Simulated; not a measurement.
# GeSrP2O8, r2SCAN: a self-consistent calculation at fixed positions

Program: an electronic-structure code (development build), plane waves with its own PAW datasets. The cell is strained, with displaced atoms. It was generated, and needn't be a real material.

## Input

Lengths are in Å, energies in eV and positions fractional. Keys for the starting density, mixing and convergence are left out.

```yaml
crystal:
  lattice:
    - [4.098182, 2.543977, 0.060744]
    - [4.144902, -2.616461, -0.042678]
    - [0.529275, -0.15442, -7.236744]
  atoms:
    - { symbol: Ge, position: [0.99288, 0.006197, 0.993398] }
    - { symbol: Sr, position: [0.967783, 0.022938, 0.507414] }
    - { symbol: P, position: [0.367773, 0.343047, 0.808803] }
    - { symbol: P, position: [0.639419, 0.638131, 0.206912] }
    - { symbol: O, position: [0.227271, 0.251799, 0.948909] }
    - { symbol: O, position: [0.74549, 0.775556, 0.043777] }
    - { symbol: O, position: [0.291687, 0.305225, 0.607213] }
    - { symbol: O, position: [0.699903, 0.696316, 0.401357] }
    - { symbol: O, position: [0.746878, 0.206471, 0.810982] }
    - { symbol: O, position: [0.765278, 0.286428, 0.174109] }
    - { symbol: O, position: [0.262259, 0.769804, 0.192429] }
    - { symbol: O, position: [0.242736, 0.730381, 0.822797] }
kpoints:
  mp_grid: { grid: [4, 4, 3], shift: [0.5, 0.5, 0.5] }
magnetization:
  spin_polarized: false
scf:
  occupations: { method: fermi_dirac }
  lower_state_search: "off"
hamiltonian:
  pseudopotentials: { kind: paw }
  xc: r2scan
basis:
  ecutwfc: 500
```

## Result

- Free energy: -13932.6422 eV per cell, -1161.0535 eV per atom (its zero depends on the PAW datasets)
- Energy extrapolated to zero smearing: -13932.6422 eV per cell
- Valence electrons: 82
- k-points at the start of the run: 24
- Spin: not polarised

Electrons near each atom are the smooth valence density's integral over a sphere (radii in Å: Ge 1.40, Sr 1.40, P 1.39, O 0.95). The spheres may overlap, only waves up to 11 Å⁻¹ are summed, and the values aren't ionic charges.

| Atom | Electrons |
|---|---|
| Ge 1 | 14.34 |
| Sr 2 | 7.96 |
| P 3 | 9.38 |
| P 4 | 9.25 |
| O 5 | 6.16 |
| O 6 | 5.99 |
| O 7 | 5.84 |
| O 8 | 5.88 |
| O 9 | 5.97 |
| O 10 | 5.93 |
| O 11 | 5.87 |
| O 12 | 5.83 |

Long-wave Fourier components of the smooth valence density, as the integral over the cell of the density times exp(-iG·r), in electrons:

| h k l | d, Å | Re | Im |
|---|---|---|---|
| 0 0 1 | 7.233 | 17.9 | 1.28 |
| 0 1 0 | 4.398 | 11.7 | -1.26 |
| 1 0 0 | 4.340 | 11.7 | 1.78 |
| 1 1 0 | 4.111 | 17.3 | -0.11 |
| 0 1 1 | 3.885 | 20.0 | 1.79 |
| 1 0 1 | 3.726 | 18.3 | 0.46 |
| 1 0 -1 | 3.717 | -4.61 | -1.70 |
| 1 1 1 | 3.687 | -2.33 | 0.13 |
| 0 1 -1 | 3.643 | -4.91 | -1.69 |
| 0 0 2 | 3.617 | 10.2 | 0.90 |
| 1 1 -1 | 3.471 | 20.2 | -0.15 |
| 0 1 2 | 2.898 | 11.2 | 0.01 |
| 1 1 2 | 2.815 | -5.48 | 0.53 |
| 1 0 2 | 2.782 | 13.0 | 2.53 |

This state isn't known to be the ground state.
